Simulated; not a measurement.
# YH3, a composed functional: a self-consistent calculation at fixed positions

Program: an electronic-structure code (development build), plane waves with its own PAW datasets. The system is an isolated atom, molecule or cluster in a periodic box.

## Input

Lengths are in Å, energies in eV and positions fractional. Keys for the starting density, mixing and convergence are left out.

```yaml
crystal:
  lattice:
    - [14.21807, 0.0, 0.0]
    - [0.0, 14.167037, 0.0]
    - [0.0, 0.0, 12.165189]
  atoms:
    - { symbol: "Y", position: [0.53028455, 0.484068758, 0.484943429] }
    - { symbol: H, position: [0.627382252, 0.373959986, 0.56450287] }
    - { symbol: H, position: [0.372617748, 0.462361326, 0.453701736] }
    - { symbol: H, position: [0.592447992, 0.626040014, 0.43549713] }
kpoints:
  mp_grid: { grid: [1, 1, 1], shift: [0, 0, 0] }
magnetization:
  spin_polarized: false
scf:
  occupations: { method: fermi_dirac, width: 0.0493 }
hamiltonian:
  pseudopotentials: { kind: paw }
  xc:
    exchange: pbe
    correlation: pbe
    exx: { coeff: 0.492, omega: 0.325 }
basis:
  ecutwfc: 420
```

## Result

- Free energy: -3898.2239 eV per cell, -974.5560 eV per atom (its zero depends on the PAW datasets)
- Valence electrons: 14
- k-points at the start of the run: 1
- Spin: not polarised

Electrons near each atom are the smooth valence density's integral over a sphere (radii in Å: Y 1.40, H 0.66). The spheres may overlap, only waves up to 11 Å⁻¹ are summed, and the values aren't ionic charges.

| Atom | Electrons |
|---|---|
| Y 1 | 8.51 |
| H 2 | 0.59 |
| H 3 | 0.59 |
| H 4 | 0.59 |

Long-wave Fourier components of the smooth valence density, as its integral over the cell times exp(-iG·r), in electrons:

| h k l | d, Å | Re | Im |
|---|---|---|---|
| 1 0 0 | 14.218 | -12.3 | 2.53 |
| 0 1 0 | 14.167 | -12.6 | -1.26 |
| 0 0 1 | 12.165 | -13.1 | -1.27 |
| 1 1 0 | 10.036 | 11.3 | -0.99 |
| 1 -1 0 | 10.036 | 11.1 | -2.95 |
| 1 0 1 | 9.243 | 11.4 | -1.15 |
| 1 0 -1 | 9.243 | 11.8 | -3.51 |
| 0 1 1 | 9.229 | 12.5 | 2.42 |
| 0 1 -1 | 9.229 | 11.3 | -0.02 |
| 1 1 1 | 7.741 | -11.0 | 0.28 |
| 1 1 -1 | 7.741 | -10.4 | 1.50 |
| 1 -1 1 | 7.741 | -9.87 | 1.16 |
| 1 -1 -1 | 7.741 | -11.2 | 4.41 |
| 2 0 0 | 7.109 | 8.32 | -4.30 |

This state isn't known to be the ground state.
